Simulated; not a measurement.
# LaBi2O4IMg, PBE: a self-consistent calculation at fixed positions

Program: an electronic-structure code (development build), plane waves with its own PAW datasets. The cell is a crystal's, with a point defect. It was generated, and needn't be a real material.

## Input

Lengths are in Å, energies in eV and positions fractional. Keys for the starting density, mixing and convergence are left out.

```yaml
crystal:
  lattice:
    - [4.191582, 0.043209, 0.018718]
    - [0.043209, 4.262669, 0.040575]
    - [0.045175, 0.097924, 10.157306]
  atoms:
    - { symbol: La, position: [0.982527, 0.005974, 0.992898] }
    - { symbol: Bi, position: [0.538378, 0.47699, 0.718159] }
    - { symbol: Bi, position: [0.492435, 0.458277, 0.25493] }
    - { symbol: O, position: [0.484168, 0.031647, 0.860673] }
    - { symbol: O, position: [0.981867, 0.54204, 0.903863] }
    - { symbol: O, position: [0.439423, 0.013412, 0.123878] }
    - { symbol: O, position: [0.022167, 0.544661, 0.138372] }
    - { symbol: I, position: [0.977762, 0.007802, 0.470748] }
    - { symbol: Mg, position: [0.800942, 0.526913, 0.459156] }
kpoints:
  mp_grid: { grid: [4, 4, 2], shift: [0.5, 0.5, 0.5] }
magnetization:
  spin_polarized: false
scf:
  occupations: { method: fermi_dirac, width: 0.0132 }
  lower_state_search: "off"
hamiltonian:
  pseudopotentials: { kind: paw }
  xc: pbe
basis:
  ecutwfc: 420
```

## Result

- Free energy: -42746.4627 eV per cell, -4749.6070 eV per atom (its zero depends on the PAW datasets)
- Energy extrapolated to zero smearing: -42746.4624 eV per cell
- Valence electrons: 92
- k-points at the start of the run: 16
- Spin: not polarised

Electrons near each atom are the smooth valence density's integral over a sphere (radii in Å: La 1.40, Bi 1.40, O 0.95, I 1.40, Mg 1.40). The spheres may overlap, only waves up to 11 Å⁻¹ are summed, and the values aren't ionic charges.

| Atom | Electrons |
|---|---|
| La 1 | 8.36 |
| Bi 2 | 12.58 |
| Bi 3 | 12.72 |
| O 4 | 5.51 |
| O 5 | 5.57 |
| O 6 | 5.54 |
| O 7 | 5.51 |
| I 8 | 15.39 |
| Mg 9 | 9.90 |

Long-wave Fourier components of the smooth valence density, as its integral over the cell times exp(-iG·r), in electrons:

| h k l | d, Å | Re | Im |
|---|---|---|---|
| 0 0 1 | 10.156 | -1.61 | -5.91 |
| 0 0 2 | 5.078 | 5.77 | 5.74 |
| 0 1 0 | 4.261 | -9.09 | -2.33 |
| 1 0 0 | 4.191 | 1.45 | 9.51 |
| 0 1 1 | 3.956 | 3.25 | 1.59 |
| 0 1 -1 | 3.903 | 3.48 | -0.59 |
| 1 0 1 | 3.886 | -7.70 | -14.0 |
| 1 0 -1 | 3.862 | -2.99 | -6.74 |
| 0 0 3 | 3.385 | -17.1 | -7.68 |
| 0 1 2 | 3.295 | 22.9 | 7.62 |
| 1 0 2 | 3.246 | 28.5 | 14.5 |
| 0 1 -2 | 3.234 | 22.6 | 0.50 |
| 1 0 -2 | 3.219 | 39.5 | -0.57 |
| 1 1 0 | 3.019 | 8.92 | -1.75 |

This state isn't known to be the ground state.
